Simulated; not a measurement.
# Cu2CSnSe4, HSE06: a self-consistent calculation at fixed positions

Program: an electronic-structure code (development build), plane waves with its own PAW datasets. The cell is a known structure type with other elements put in, at an estimated volume. It was generated, and needn't be a real material.

## Input

Lengths are in Å, energies in eV and positions fractional. Keys for the starting density, mixing and convergence are left out.

```yaml
crystal:
  lattice:
    - [0.0, 5.540136, 0.0]
    - [5.540136, 0.0, 0.0]
    - [2.770068, 2.770068, -5.530553]
  atoms:
    - { symbol: Cu, position: [0.0, 0.0, 0.0] }
    - { symbol: Cu, position: [0.75, 0.25, 0.5] }
    - { symbol: C, position: [0.25, 0.75, 0.5] }
    - { symbol: Sn, position: [0.5, 0.5, 0.0] }
    - { symbol: Se, position: [0.37161, 0.88441, 0.74358] }
    - { symbol: Se, position: [0.11559, 0.11519, 0.25642] }
    - { symbol: Se, position: [0.88481, 0.37201, 0.74358] }
    - { symbol: Se, position: [0.62799, 0.62839, 0.25642] }
kpoints:
  mp_grid: { grid: [2, 2, 2], shift: [0, 0, 0] }
magnetization:
  spin_polarized: false
scf:
  occupations: { method: cold, width: 0.1103 }
hamiltonian:
  pseudopotentials: { kind: paw }
  xc: hse06
basis:
  ecutwfc: 420
```

## Result

The hybrid ran on the mesh above. Its free energy and density were then corrected to a 4×4×3 mesh, by adding the change that a PBE run showed between the two meshes.

- Free energy: -41406.5553 eV per cell, -5175.8194 eV per atom (its zero depends on the PAW datasets)
- Valence electrons: 120
- k-points at the start of the run: 4
- Spin: not polarised

Electrons near each atom are the smooth valence density's integral over a sphere (radii in Å: Cu 1.40, C 1.06, Sn 1.40, Se 1.40). The spheres may overlap, only waves up to 11 Å⁻¹ are summed, and the values aren't ionic charges.

| Atom | Electrons |
|---|---|
| Cu 1 | 18.74 |
| Cu 2 | 18.73 |
| C 3 | 3.15 |
| Sn 4 | 12.45 |
| Se 5 | 15.14 |
| Se 6 | 15.14 |
| Se 7 | 15.14 |
| Se 8 | 15.14 |

Long-wave Fourier components of the smooth valence density, as its integral over the cell times exp(-iG·r), in electrons:

| h k l | d, Å | Re | Im |
|---|---|---|---|
| 0 0 1 | 5.531 | 5.92 | 0.00 |
| 0 1 0 | 4.954 | 7.61 | -13.9 |
| 0 1 1 | 4.954 | 7.61 | 13.9 |
| 1 0 0 | 4.954 | 7.61 | 13.9 |
| 1 0 1 | 4.954 | 7.61 | -13.9 |
| 1 1 1 | 3.917 | 7.02 | 0.00 |
| 1 -1 0 | 3.917 | 7.02 | 0.00 |
| 1 1 0 | 3.197 | 40.9 | -45.1 |
| 1 1 2 | 3.197 | 40.9 | 45.1 |
| 1 -1 1 | 3.197 | 40.9 | -45.1 |
| 1 -1 -1 | 3.197 | 40.9 | 45.1 |
| 0 1 2 | 3.069 | 5.30 | -12.6 |
| 0 1 -1 | 3.069 | 5.29 | 12.6 |
| 1 0 2 | 3.069 | 5.30 | 12.6 |

This state isn't known to be the ground state.
